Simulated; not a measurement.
# Yb2Cs2S6Cu2, r2SCAN: a self-consistent calculation at fixed positions

Program: an electronic-structure code (development build), plane waves with its own PAW datasets. The cell is a known structure type with other elements put in, at an estimated volume. It was generated, and needn't be a real material.

## Input

Lengths are in Å, energies in eV and positions fractional. Keys for the starting density, mixing and convergence are left out.

```yaml
crystal:
  lattice:
    - [4.006884, 0.0, 0.0]
    - [2.003442, -7.741692, 0.0]
    - [0.0, 0.0, -10.599366]
  atoms:
    - { symbol: Yb, position: [0.0, 0.0, 0.0] }
    - { symbol: Yb, position: [0.0, 0.0, 0.5] }
    - { symbol: Cs, position: [0.74146, 0.51708, 0.75] }
    - { symbol: Cs, position: [0.25854, 0.48292, 0.25] }
    - { symbol: S, position: [0.38274, 0.23452, 0.94461] }
    - { symbol: S, position: [0.61726, 0.76548, 0.44461] }
    - { symbol: S, position: [0.61726, 0.76548, 0.05539] }
    - { symbol: S, position: [0.38274, 0.23452, 0.55539] }
    - { symbol: S, position: [0.05479, 0.89042, 0.75] }
    - { symbol: S, position: [0.94521, 0.10958, 0.25] }
    - { symbol: Cu, position: [0.46031, 0.07938, 0.75] }
    - { symbol: Cu, position: [0.53969, 0.92062, 0.25] }
kpoints:
  mp_grid: { grid: [5, 3, 2], shift: [0.0, 0.0, 0.0] }
magnetization:
  spin_polarized: false
scf:
  occupations: { method: gaussian, width: 0.0176 }
  lower_state_search: standard
hamiltonian:
  pseudopotentials: { kind: paw }
  xc: r2scan
basis:
  ecutwfc: 500
```

## Result

- Free energy: -57696.2891 eV per cell, -4808.0241 eV per atom (its zero depends on the PAW datasets)
- Energy extrapolated to zero smearing: -57696.2882 eV per cell
- Valence electrons: 140
- k-points at the start of the run: 16
- Spin: not polarised

Electrons near each atom are the smooth valence density's integral over a sphere (radii in Å: Yb 1.40, Cs 1.40, S 1.32, Cu 1.40). The spheres may overlap, only waves up to 11 Å⁻¹ are summed, and the values aren't ionic charges.

| Atom | Electrons |
|---|---|
| Yb 1 | 21.94 |
| Yb 2 | 21.94 |
| Cs 3 | 6.68 |
| Cs 4 | 6.68 |
| S 5 | 5.28 |
| S 6 | 5.28 |
| S 7 | 5.28 |
| S 8 | 5.28 |
| S 9 | 5.30 |
| S 10 | 5.30 |
| Cu 11 | 18.39 |
| Cu 12 | 18.39 |

Long-wave Fourier components of the smooth valence density, as the integral over the cell of the density times exp(-iG·r), in electrons:

| h k l | d, Å | Re | Im |
|---|---|---|---|
| 0 1 0 | 7.742 | 71.9 | 0.00 |
| 0 1 1 | 6.252 | 16.0 | 0.00 |
| 0 1 -1 | 6.252 | -16.0 | 0.00 |
| 0 0 2 | 5.300 | -0.05 | 0.00 |
| 0 1 2 | 4.373 | 14.9 | 0.00 |
| 0 1 -2 | 4.373 | 14.9 | 0.00 |
| 1 0 0 | 3.879 | 1.59 | 0.00 |
| 1 1 0 | 3.879 | 1.59 | 0.00 |
| 0 2 0 | 3.871 | 49.8 | 0.00 |
| 1 0 1 | 3.643 | 4.99 | 0.00 |
| 1 0 -1 | 3.643 | -4.99 | 0.00 |
| 1 1 1 | 3.643 | -4.99 | 0.00 |
| 1 1 -1 | 3.643 | 4.99 | 0.00 |
| 0 2 1 | 3.636 | 22.1 | 0.00 |

This state isn't known to be the ground state.
